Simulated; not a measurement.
# Sb2Cr2O8, r2SCAN: a self-consistent calculation at fixed positions

Program: an electronic-structure code (development build), plane waves with its own PAW datasets. The cell is a known structure type with other elements put in, at an estimated volume. It was generated, and needn't be a real material.

## Input

Lengths are in Å, energies in eV and positions fractional. Keys for the starting density, mixing and convergence are left out.

```yaml
crystal:
  lattice:
    - [-3.582648, 3.582648, 3.155248]
    - [3.582648, -3.582648, 3.155248]
    - [3.582648, 3.582648, -3.155248]
  atoms:
    - { symbol: Sb, position: [0.0, 0.0, 0.0] }
    - { symbol: Sb, position: [0.75, 0.25, 0.5] }
    - { symbol: Cr, position: [0.5, 0.5, 0.0] }
    - { symbol: Cr, position: [0.25, 0.75, 0.5] }
    - { symbol: O, position: [0.514, 0.332, 0.182] }
    - { symbol: O, position: [0.082, 0.4, 0.318] }
    - { symbol: O, position: [0.15, 0.332, 0.818] }
    - { symbol: O, position: [0.082, 0.764, 0.682] }
    - { symbol: O, position: [0.236, 0.918, 0.318] }
    - { symbol: O, position: [0.668, 0.486, 0.818] }
    - { symbol: O, position: [0.6, 0.918, 0.682] }
    - { symbol: O, position: [0.668, 0.85, 0.182] }
kpoints:
  mp_grid: { grid: [4, 4, 4], shift: [0.5, 0.5, 0.5] }
magnetization:
  spin_polarized: false
scf:
  occupations: { method: cold, width: 0.1564 }
  lower_state_search: "off"
hamiltonian:
  pseudopotentials: { kind: paw }
  xc: r2scan
basis:
  ecutwfc: 500
```

## Result

- Free energy: -24309.5573 eV per cell, -2025.7964 eV per atom (its zero depends on the PAW datasets)
- Energy extrapolated to zero smearing: -24309.5483 eV per cell
- Valence electrons: 106
- k-points at the start of the run: 11
- Spin: not polarised

Electrons near each atom are the smooth valence density's integral over a sphere (radii in Å: Sb 1.40, Cr 1.40, O 0.95). The spheres may overlap, only waves up to 11 Å⁻¹ are summed, and the values aren't ionic charges.

| Atom | Electrons |
|---|---|
| Sb 1 | 12.70 |
| Sb 2 | 12.70 |
| Cr 3 | 16.35 |
| Cr 4 | 16.35 |
| O 5 | 5.73 |
| O 6 | 5.73 |
| O 7 | 5.73 |
| O 8 | 5.73 |
| O 9 | 5.73 |
| O 10 | 5.73 |
| O 11 | 5.73 |
| O 12 | 5.73 |

Long-wave Fourier components of the smooth valence density, as the integral over the cell of the density times exp(-iG·r), in electrons:

| h k l | d, Å | Re | Im |
|---|---|---|---|
| 0 1 -1 | 4.736 | -1.98 | -1.98 |
| 1 0 0 | 4.736 | -1.98 | -1.98 |
| 0 1 0 | 4.736 | -1.98 | 1.98 |
| 1 0 -1 | 4.736 | -1.98 | 1.98 |
| 1 -1 1 | 3.583 | 46.7 | 0.00 |
| 1 -1 -1 | 3.583 | 46.7 | 0.00 |
| 0 1 -2 | 2.857 | -7.53 | 7.53 |
| 1 0 1 | 2.857 | -7.53 | 7.53 |
| 1 -2 1 | 2.857 | -7.53 | -7.53 |
| 0 1 1 | 2.857 | -7.53 | -7.53 |
| 1 0 -2 | 2.857 | -7.53 | -7.53 |
| 1 -2 0 | 2.857 | -7.53 | 7.53 |
| 2 -1 0 | 2.857 | -7.53 | 7.53 |
| 2 -1 -1 | 2.857 | -7.53 | -7.53 |

This state isn't known to be the ground state. Spin polarisation was switched off, and a magnetic state may lie much lower.
